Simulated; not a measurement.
# Se7Mo2Ag3, a composed functional: a self-consistent calculation at fixed positions

Program: an electronic-structure code (development build), plane waves with its own PAW datasets. The cell is a stack of two films. It was generated, and needn't be a real material.

## Input

Lengths are in Å, energies in eV and positions fractional. Keys for the starting density, mixing and convergence are left out.

```yaml
crystal:
  lattice:
    - [3.543321, 0.034968, -0.060691]
    - [1.801943, 3.19293, -0.061127]
    - [-0.380073, -0.222587, 22.900152]
  atoms:
    - { symbol: Se, position: [0.429885, 0.273991, 0.289267], spin: 0.0 }
    - { symbol: Se, position: [0.7779, 0.541079, 0.05569], spin: 0.0 }
    - { symbol: Se, position: [0.48994, 0.252928, 0.404692], spin: 0.0 }
    - { symbol: Se, position: [0.777673, 0.598606, 0.179312], spin: 0.0 }
    - { symbol: Mo, position: [0.48149, 0.254893, 0.122125], spin: 2.0 }
    - { symbol: Mo, position: [0.761, 0.629474, 0.35292], spin: 2.0 }
    - { symbol: Ag, position: [0.852859, 0.596061, 0.527986], spin: 0.0 }
    - { symbol: Ag, position: [0.188985, 0.910364, 0.703638], spin: 0.0 }
    - { symbol: Ag, position: [0.514082, 0.249832, 0.876602], spin: 0.0 }
    - { symbol: Se, position: [0.186166, 0.88492, 0.574645], spin: 0.0 }
    - { symbol: Se, position: [0.550142, 0.234041, 0.752915], spin: 0.0 }
    - { symbol: Se, position: [0.84334, 0.600612, 0.920085], spin: 0.0 }
kpoints:
  mp_grid: { grid: [6, 6, 1], shift: [0.0, 0.5, 0.5] }
magnetization:
  spin_polarized: true
scf:
  occupations: { method: fermi_dirac }
hamiltonian:
  pseudopotentials: { kind: paw }
  xc:
    exchange: { pbe: { weight: 1.0, kappa: 1.109, mu: 0.1897 } }
    correlation: { pbe: { weight: 1.0, beta: 0.0738 } }
basis:
  ecutwfc: 420
```

## Result

- Free energy: -70754.5217 eV per cell, -5896.2101 eV per atom (its zero depends on the PAW datasets)
- Energy extrapolated to zero smearing: -70754.4067 eV per cell
- Valence electrons: 197
- k-points at the start of the run: 18
- Spin: collinear, with every site's spin moment under 0.01 μB

Electrons near each atom are the smooth valence density's integral over a sphere (radii in Å: Se 1.40, Mo 1.40, Ag 1.40). The spheres may overlap, only waves up to 11 Å⁻¹ are summed, and the values aren't ionic charges.

| Atom | Electrons |
|---|---|
| Se 1 | 15.21 |
| Se 2 | 15.10 |
| Se 3 | 15.50 |
| Se 4 | 15.33 |
| Mo 5 | 12.84 |
| Mo 6 | 13.03 |
| Ag 7 | 18.42 |
| Ag 8 | 18.33 |
| Ag 9 | 18.45 |
| Se 10 | 15.38 |
| Se 11 | 15.26 |
| Se 12 | 15.38 |

Long-wave Fourier components of the smooth valence density, as its integral over the cell times exp(-iG·r), in electrons:

| h k l | d, Å | Re | Im |
|---|---|---|---|
| 0 0 1 | 22.887 | -4.09 | 0.48 |
| 0 0 2 | 11.444 | -4.81 | 2.34 |
| 0 0 3 | 7.629 | -6.45 | -1.67 |
| 0 0 4 | 5.722 | -18.0 | -5.76 |
| 0 0 5 | 4.577 | -35.7 | 39.9 |
| 0 0 6 | 3.814 | -29.0 | -48.9 |
| 0 0 7 | 3.270 | 20.2 | -14.1 |
| 0 1 0 | 3.175 | -27.1 | -11.0 |
| 0 1 -1 | 3.153 | -13.0 | -39.1 |
| 0 1 1 | 3.136 | -23.7 | 16.1 |
| 1 1 0 | 3.118 | -21.9 | 10.3 |
| 1 1 -1 | 3.106 | -11.2 | -27.4 |
| 0 1 -2 | 3.074 | -48.1 | 30.0 |
| 1 1 1 | 3.074 | -11.8 | 28.5 |

This state isn't known to be the ground state.
